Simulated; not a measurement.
# Pr2Pt4, PBE: a self-consistent calculation at fixed positions

Program: an electronic-structure code (development build), plane waves with its own PAW datasets. The cell is a known structure type with other elements put in, at an estimated volume. It was generated, and needn't be a real material.

## Input

Lengths are in Å, energies in eV and positions fractional. Keys for the starting density, mixing and convergence are left out.

```yaml
crystal:
  lattice:
    - [0.0, 5.230048, 0.0]
    - [4.592277, -2.615024, 0.0]
    - [0.0, 0.0, -5.185235]
  atoms:
    - { symbol: Pr, position: [0.22, 0.0, 0.75] }
    - { symbol: Pr, position: [0.78, 0.0, 0.25] }
    - { symbol: Pt, position: [0.887, 0.334, 0.75] }
    - { symbol: Pt, position: [0.113, 0.666, 0.25] }
    - { symbol: Pt, position: [0.447, 0.334, 0.25] }
    - { symbol: Pt, position: [0.553, 0.666, 0.75] }
kpoints:
  mp_grid: { grid: [4, 4, 4], shift: [0.0, 0.5, 0.0] }
magnetization:
  spin_polarized: false
scf:
  occupations: { method: fermi_dirac }
  lower_state_search: "off"
hamiltonian:
  pseudopotentials: { kind: paw }
  xc: pbe
basis:
  ecutwfc: 420
```

## Result

- Free energy: -63965.2091 eV per cell, -10660.8682 eV per atom (its zero depends on the PAW datasets)
- Energy extrapolated to zero smearing: -63964.8627 eV per cell
- Valence electrons: 98
- k-points at the start of the run: 18
- Spin: not polarised

Electrons near each atom are the smooth valence density's integral over a sphere (radii in Å: Pr 1.40, Pt 1.40). The spheres may overlap, only waves up to 11 Å⁻¹ are summed, and the values aren't ionic charges.

| Atom | Electrons |
|---|---|
| Pr 1 | 10.49 |
| Pr 2 | 10.49 |
| Pt 3 | 16.88 |
| Pt 4 | 16.88 |
| Pt 5 | 16.88 |
| Pt 6 | 16.88 |

Long-wave Fourier components of the smooth valence density, as its integral over the cell times exp(-iG·r), in electrons:

| h k l | d, Å | Re | Im |
|---|---|---|---|
| 0 1 0 | 4.592 | -11.5 | 0.00 |
| 1 0 0 | 4.545 | -2.11 | 0.00 |
| 1 -1 0 | 4.545 | -2.11 | 0.00 |
| 1 0 1 | 3.418 | -10.8 | 0.00 |
| 1 0 -1 | 3.418 | 10.8 | 0.00 |
| 1 -1 1 | 3.418 | -10.8 | 0.00 |
| 1 -1 -1 | 3.418 | 10.8 | 0.00 |
| 1 1 0 | 2.642 | 8.75 | 0.00 |
| 1 -2 0 | 2.642 | 8.75 | 0.00 |
| 2 -1 0 | 2.615 | -43.2 | 0.00 |
| 0 0 2 | 2.593 | -46.0 | 0.00 |
| 1 1 1 | 2.354 | 39.3 | 0.00 |
| 1 1 -1 | 2.354 | -39.3 | 0.00 |
| 1 -2 1 | 2.354 | 39.3 | 0.00 |

This state isn't known to be the ground state.
